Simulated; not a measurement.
# CdRh3N, PBE +U: a self-consistent calculation at fixed positions

Program: an electronic-structure code (development build), plane waves with its own PAW datasets. The cell is a known structure type with other elements put in, then strained and with its atoms displaced. It was generated, and needn't be a real material.

## Input

Lengths are in Å, energies in eV and positions fractional. Keys for the starting density, mixing and convergence are left out.

```yaml
crystal:
  lattice:
    - [4.116326, 0.082518, -0.023497]
    - [0.082518, 4.089261, -0.094719]
    - [-0.023497, -0.094719, 4.131705]
  atoms:
    - { symbol: Cd, position: [0.969539, 0.039143, 0.014375] }
    - { symbol: Rh, position: [0.046631, 0.489861, 0.483989], spin: 1, spin_axis: [-0.44352, -0.89582, -0.02822] }
    - { symbol: Rh, position: [0.485987, 0.978944, 0.538654], spin: 1, spin_axis: [-0.85056, -0.07629, 0.52031] }
    - { symbol: Rh, position: [0.507698, 0.474806, 0.994955], spin: 1, spin_axis: [-0.43792, 0.56537, -0.69899] }
    - { symbol: "N", position: [0.502237, 0.491654, 0.497558] }
kpoints:
  mp_grid: { grid: [5, 5, 4], shift: [0.0, 0.5, 0.0] }
magnetization:
  noncollinear: true
  spin_orbit: false
scf:
  occupations: { method: fermi_dirac }
hamiltonian:
  pseudopotentials: { kind: paw }
  xc: pbe
  hubbard:
    projectors: all-electron-ortho-atomic
    sites: [{ species: Rh, l: d, u_eff: 1.8 }]
basis:
  ecutwfc: 420
```

## Result

- Free energy: -27842.8338 eV per cell, -5568.5668 eV per atom (its zero depends on the PAW datasets)
- Energy extrapolated to zero smearing: -27842.7819 eV per cell
- Valence electrons: 76
- k-points at the start of the run: 100
- Spin: spinor wavefunctions, with every site's spin moment under 0.01 μB

Electrons near each atom are the smooth valence density's integral over a sphere (radii in Å: Cd 1.40, Rh 1.40, N 1.02). The spheres may overlap, only waves up to 11 Å⁻¹ are summed, and the values aren't ionic charges.

| Atom | Electrons |
|---|---|
| Cd 1 | 18.90 |
| Rh 2 | 16.58 |
| Rh 3 | 16.48 |
| Rh 4 | 16.48 |
| N 5 | 5.09 |

Eigenvalues of the Hubbard occupation matrices (spin and orbital together):

- Rh 2 4d: 0.65 0.65 0.83 0.83 0.83 0.83 0.92 0.92 0.94 0.94
- Rh 3 4d: 0.68 0.68 0.81 0.81 0.81 0.81 0.93 0.93 0.95 0.95
- Rh 4 4d: 0.69 0.69 0.81 0.81 0.83 0.83 0.92 0.92 0.95 0.95

Long-wave Fourier components of the smooth valence density, as its integral over the cell times exp(-iG·r), in electrons:

| h k l | d, Å | Re | Im |
|---|---|---|---|
| 0 0 1 | 4.128 | -0.70 | 0.77 |
| 1 0 0 | 4.114 | -1.88 | -1.26 |
| 0 1 0 | 4.084 | -1.47 | -5.25 |
| 0 1 -1 | 2.972 | 6.51 | -7.63 |
| 1 1 0 | 2.958 | 6.31 | 0.66 |
| 1 0 -1 | 2.929 | 5.58 | 11.9 |
| 1 0 1 | 2.900 | 5.79 | 1.92 |
| 1 -1 0 | 2.842 | 4.95 | 7.26 |
| 0 1 1 | 2.839 | 5.08 | -3.21 |
| 1 1 -1 | 2.451 | 33.7 | 2.10 |
| 1 -1 1 | 2.369 | 32.4 | -2.13 |
| 1 1 1 | 2.360 | 33.4 | -1.83 |
| 1 -1 -1 | 2.314 | 30.2 | 1.68 |
| 0 0 2 | 2.064 | 31.7 | -3.05 |

This state isn't known to be the ground state.
